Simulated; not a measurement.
# HfS3, HSE06: a self-consistent calculation at fixed positions

Program: an electronic-structure code (development build), plane waves with its own PAW datasets. The system is an isolated atom, molecule or cluster in a periodic box.

## Input

Lengths are in Å, energies in eV and positions fractional. Keys for the starting density, mixing and convergence are left out.

```yaml
crystal:
  lattice:
    - [14.789836, 0.0, 0.0]
    - [0.0, 13.343681, 0.0]
    - [0.0, 0.0, 14.448395]
  atoms:
    - { symbol: Hf, position: [0.517049887, 0.435120778, 0.466979559] }
    - { symbol: S, position: [0.630152449, 0.590069271, 0.458298883] }
    - { symbol: S, position: [0.369847551, 0.482609281, 0.378587695] }
    - { symbol: S, position: [0.483908559, 0.409930729, 0.621412305] }
kpoints:
  mp_grid: { grid: [1, 1, 1], shift: [0, 0, 0] }
magnetization:
  spin_polarized: false
scf:
  occupations: { method: cold, width: 0.0397 }
hamiltonian:
  pseudopotentials: { kind: paw }
  xc: hse06
basis:
  ecutwfc: 420
```

## Result

- Free energy: -18426.1021 eV per cell, -4606.5255 eV per atom (its zero depends on the PAW datasets)
- Valence electrons: 44
- k-points at the start of the run: 1
- Spin: not polarised

Electrons near each atom are the smooth valence density's integral over a sphere (radii in Å: Hf 1.40, S 1.32). The spheres may overlap, only waves up to 11 Å⁻¹ are summed, and the values aren't ionic charges.

| Atom | Electrons |
|---|---|
| Hf 1 | 23.75 |
| S 2 | 4.94 |
| S 3 | 4.98 |
| S 4 | 5.19 |

Long-wave Fourier components of the smooth valence density, as its integral over the cell times exp(-iG·r), in electrons:

| h k l | d, Å | Re | Im |
|---|---|---|---|
| 1 0 0 | 14.790 | -38.9 | 1.96 |
| 0 0 1 | 14.448 | -38.7 | -6.57 |
| 0 1 0 | 13.344 | -38.7 | -10.4 |
| 1 0 1 | 10.335 | 33.6 | 1.61 |
| 1 0 -1 | 10.335 | 35.4 | -7.75 |
| 1 1 0 | 9.907 | 32.2 | 9.60 |
| 1 -1 0 | 9.907 | 36.3 | -12.1 |
| 0 1 1 | 9.803 | 34.7 | 15.4 |
| 0 1 -1 | 9.803 | 33.6 | 2.61 |
| 1 1 1 | 8.171 | -28.1 | -11.4 |
| 1 1 -1 | 8.171 | -29.5 | -3.09 |
| 1 -1 1 | 8.171 | -30.7 | 6.71 |
| 1 -1 -1 | 8.171 | -33.6 | 17.0 |
| 2 0 0 | 7.395 | 27.6 | -3.72 |

This state isn't known to be the ground state.
